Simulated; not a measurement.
# Cu2SbSnSe4, PBE with spin-orbit coupling: a self-consistent calculation at fixed positions

Program: an electronic-structure code (development build), plane waves with its own PAW datasets. The cell is a known structure type with other elements put in, then strained and with its atoms displaced. It was generated, and needn't be a real material.

## Input

Lengths are in Å, energies in eV and positions fractional. Keys for the starting density, mixing and convergence are left out.

```yaml
crystal:
  lattice:
    - [0.013525, 5.885183, -0.008068]
    - [5.850495, 0.013525, 0.023538]
    - [2.908513, 2.957408, -5.802118]
  atoms:
    - { symbol: Cu, position: [0.003203, 0.969863, 0.005447], spin: 1, spin_axis: [0.40779, 0.41465, -0.81349] }
    - { symbol: Cu, position: [0.741766, 0.221936, 0.531955], spin: 1, spin_axis: [0.40779, 0.41465, -0.81349] }
    - { symbol: Sb, position: [0.229186, 0.744919, 0.497895] }
    - { symbol: Sn, position: [0.479003, 0.50123, 0.978492] }
    - { symbol: Se, position: [0.377194, 0.91463, 0.742983] }
    - { symbol: Se, position: [0.132609, 0.118251, 0.253509] }
    - { symbol: Se, position: [0.874963, 0.379415, 0.759489] }
    - { symbol: Se, position: [0.619991, 0.63536, 0.247029] }
kpoints:
  mp_grid: { grid: [4, 4, 3], shift: [0.0, 0.5, 0.0] }
magnetization:
  noncollinear: true
  spin_orbit: true
scf:
  occupations: { method: fermi_dirac, width: 0.0299 }
hamiltonian:
  pseudopotentials: { kind: paw_fr }
  xc: pbe
basis:
  ecutwfc: 420
```

## Result

- Free energy: -47640.1242 eV per cell, -5955.0155 eV per atom (its zero depends on the PAW datasets)
- Energy extrapolated to zero smearing: -47640.1188 eV per cell
- Valence electrons: 131
- k-points at the start of the run: 48
- Spin: spinor wavefunctions, with every site's spin moment under 0.01 μB

Electrons near each atom are the smooth valence density's integral over a sphere (radii in Å: Cu 1.40, Sb 1.40, Sn 1.40, Se 1.40). The spheres may overlap, only waves up to 11 Å⁻¹ are summed, and the values aren't ionic charges.

| Atom | Electrons |
|---|---|
| Cu 1 | 18.46 |
| Cu 2 | 18.43 |
| Sb 3 | 13.28 |
| Sn 4 | 12.38 |
| Se 5 | 15.19 |
| Se 6 | 15.25 |
| Se 7 | 15.24 |
| Se 8 | 15.08 |

Long-wave Fourier components of the smooth valence density, as its integral over the cell times exp(-iG·r), in electrons:

| h k l | d, Å | Re | Im |
|---|---|---|---|
| 0 0 1 | 5.810 | -0.46 | 4.29 |
| 1 0 1 | 5.256 | 1.77 | -6.86 |
| 1 0 0 | 5.244 | 5.77 | 2.71 |
| 0 1 0 | 5.242 | 11.2 | -2.90 |
| 0 1 1 | 5.208 | 8.78 | 6.67 |
| 1 1 1 | 4.159 | -1.49 | -0.93 |
| 1 -1 0 | 4.139 | -0.84 | -4.33 |
| 1 1 0 | 3.388 | 44.6 | -37.7 |
| 1 -1 1 | 3.384 | 50.4 | -51.3 |
| 1 1 2 | 3.376 | 52.2 | 50.6 |
| 1 -1 -1 | 3.359 | 45.3 | 45.7 |
| 0 1 -1 | 3.242 | -3.30 | 8.20 |
| 1 0 2 | 3.240 | 13.5 | 3.05 |
| 1 0 -1 | 3.231 | 10.4 | -4.45 |

This state isn't known to be the ground state.
